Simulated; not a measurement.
# O3Hf2, r2SCAN: a self-consistent calculation at fixed positions

Program: an electronic-structure code (development build), plane waves with its own PAW datasets. The cell is a known structure type with other elements put in, then strained and with its atoms displaced. It was generated, and needn't be a real material.

## Input

Lengths are in Å, energies in eV and positions fractional. Keys for the starting density, mixing and convergence are left out.

```yaml
crystal:
  lattice:
    - [3.547921, 0.007221, 0.013945]
    - [-1.767707, 3.157783, -0.059392]
    - [0.021632, -0.093898, 5.864491]
  atoms:
    - { symbol: O, position: [0.349367, 0.638357, 0.600131] }
    - { symbol: O, position: [0.641612, 0.260882, 0.359458] }
    - { symbol: O, position: [0.957273, 0.000101, 0.996892] }
    - { symbol: Hf, position: [0.396172, 0.660487, 0.257655] }
    - { symbol: Hf, position: [0.740713, 0.378144, 0.741096] }
kpoints:
  mp_grid: { grid: [6, 6, 3], shift: [0.5, 0.5, 0.0] }
magnetization:
  spin_polarized: false
scf:
  occupations: { method: fermi_dirac }
  lower_state_search: "off"
hamiltonian:
  pseudopotentials: { kind: paw }
  xc: r2scan
basis:
  ecutwfc: 500
```

## Result

- Free energy: -33177.2239 eV per cell, -6635.4448 eV per atom (its zero depends on the PAW datasets)
- Energy extrapolated to zero smearing: -33177.1773 eV per cell
- Valence electrons: 70
- k-points at the start of the run: 54
- Spin: not polarised

Electrons near each atom are the smooth valence density's integral over a sphere (radii in Å: O 0.95, Hf 1.40). The spheres may overlap, only waves up to 11 Å⁻¹ are summed, and the values aren't ionic charges.

| Atom | Electrons |
|---|---|
| O 1 | 5.86 |
| O 2 | 5.86 |
| O 3 | 5.61 |
| Hf 4 | 24.21 |
| Hf 5 | 23.93 |

Long-wave Fourier components of the smooth valence density, as its integral over the cell times exp(-iG·r), in electrons:

| h k l | d, Å | Re | Im |
|---|---|---|---|
| 0 0 1 | 5.862 | -4.86 | -0.94 |
| 0 1 0 | 3.160 | -21.2 | 1.66 |
| 1 0 0 | 3.099 | -16.3 | 8.00 |
| 1 -1 0 | 3.088 | -13.1 | 6.74 |
| 0 0 2 | 2.931 | -29.0 | 0.04 |
| 0 1 -1 | 2.820 | -12.4 | 4.53 |
| 1 -1 1 | 2.758 | 31.6 | -7.72 |
| 1 0 -1 | 2.750 | 30.1 | -11.4 |
| 0 1 1 | 2.744 | 27.5 | -4.35 |
| 1 0 1 | 2.729 | -13.1 | 14.1 |
| 1 -1 -1 | 2.707 | -16.2 | 6.75 |
| 0 1 -2 | 2.185 | 15.8 | -3.00 |
| 1 -1 2 | 2.150 | 16.1 | -1.48 |
| 1 0 -2 | 2.139 | 17.1 | -4.55 |

This state isn't known to be the ground state.
